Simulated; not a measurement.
# MnCl, a composed functional: a self-consistent calculation at fixed positions

Program: an electronic-structure code (development build), plane waves with its own PAW datasets. The cell is a known structure type with other elements put in, at an estimated volume. It was generated, and needn't be a real material.

## Input

Lengths are in Å, energies in eV and positions fractional. Keys for the starting density, mixing and convergence are left out.

```yaml
crystal:
  lattice:
    - [0.0, 2.78874032, 2.78874032]
    - [2.78874032, 0.0, 2.78874032]
    - [2.78874032, 2.78874032, 0.0]
  atoms:
    - { symbol: Mn, position: [0.0, 0.0, 0.0] }
    - { symbol: Cl, position: [0.25, 0.25, 0.25] }
kpoints:
  mp_grid: { grid: [6, 6, 6], shift: [0.0, 0.0, 0.0] }
magnetization:
  spin_polarized: false
scf:
  occupations: { method: fermi_dirac }
  lower_state_search: "off"
hamiltonian:
  pseudopotentials: { kind: paw }
  xc: { exchange: r2scan, correlation: pbesol }
basis:
  ecutwfc: 500
```

## Result

- Free energy: -4992.5550 eV per cell, -2496.2775 eV per atom (its zero depends on the PAW datasets)
- Energy extrapolated to zero smearing: -4992.4900 eV per cell
- Valence electrons: 22
- k-points at the start of the run: 16
- Spin: not polarised

Electrons near each atom are the smooth valence density's integral over a sphere (radii in Å: Mn 1.40, Cl 1.28). The spheres may overlap, only waves up to 11 Å⁻¹ are summed, and the values aren't ionic charges.

| Atom | Electrons |
|---|---|
| Mn 1 | 14.20 |
| Cl 2 | 6.34 |

Long-wave Fourier components of the smooth valence density, as its integral over the cell times exp(-iG·r), in electrons:

| h k l | d, Å | Re | Im |
|---|---|---|---|
| 0 0 1 | 3.220 | 10.8 | -3.80 |
| 0 1 0 | 3.220 | 10.8 | -3.80 |
| 1 0 0 | 3.220 | 10.8 | -3.80 |
| 1 1 1 | 3.220 | 10.8 | 3.80 |
| 0 1 1 | 2.789 | 6.89 | 0.00 |
| 1 0 1 | 2.789 | 6.89 | 0.00 |
| 1 1 0 | 2.789 | 6.89 | 0.00 |
| 0 1 -1 | 1.972 | 8.80 | 0.00 |
| 1 0 -1 | 1.972 | 8.80 | 0.00 |
| 1 1 2 | 1.972 | 8.80 | 0.00 |
| 1 2 1 | 1.972 | 8.80 | 0.00 |
| 1 -1 0 | 1.972 | 8.80 | 0.00 |
| 2 1 1 | 1.972 | 8.80 | 0.00 |
| 1 1 -1 | 1.682 | 6.25 | -0.56 |

A later search on this cell and these settings reached a state 1.1 meV per atom lower, so the state above isn't the ground state.
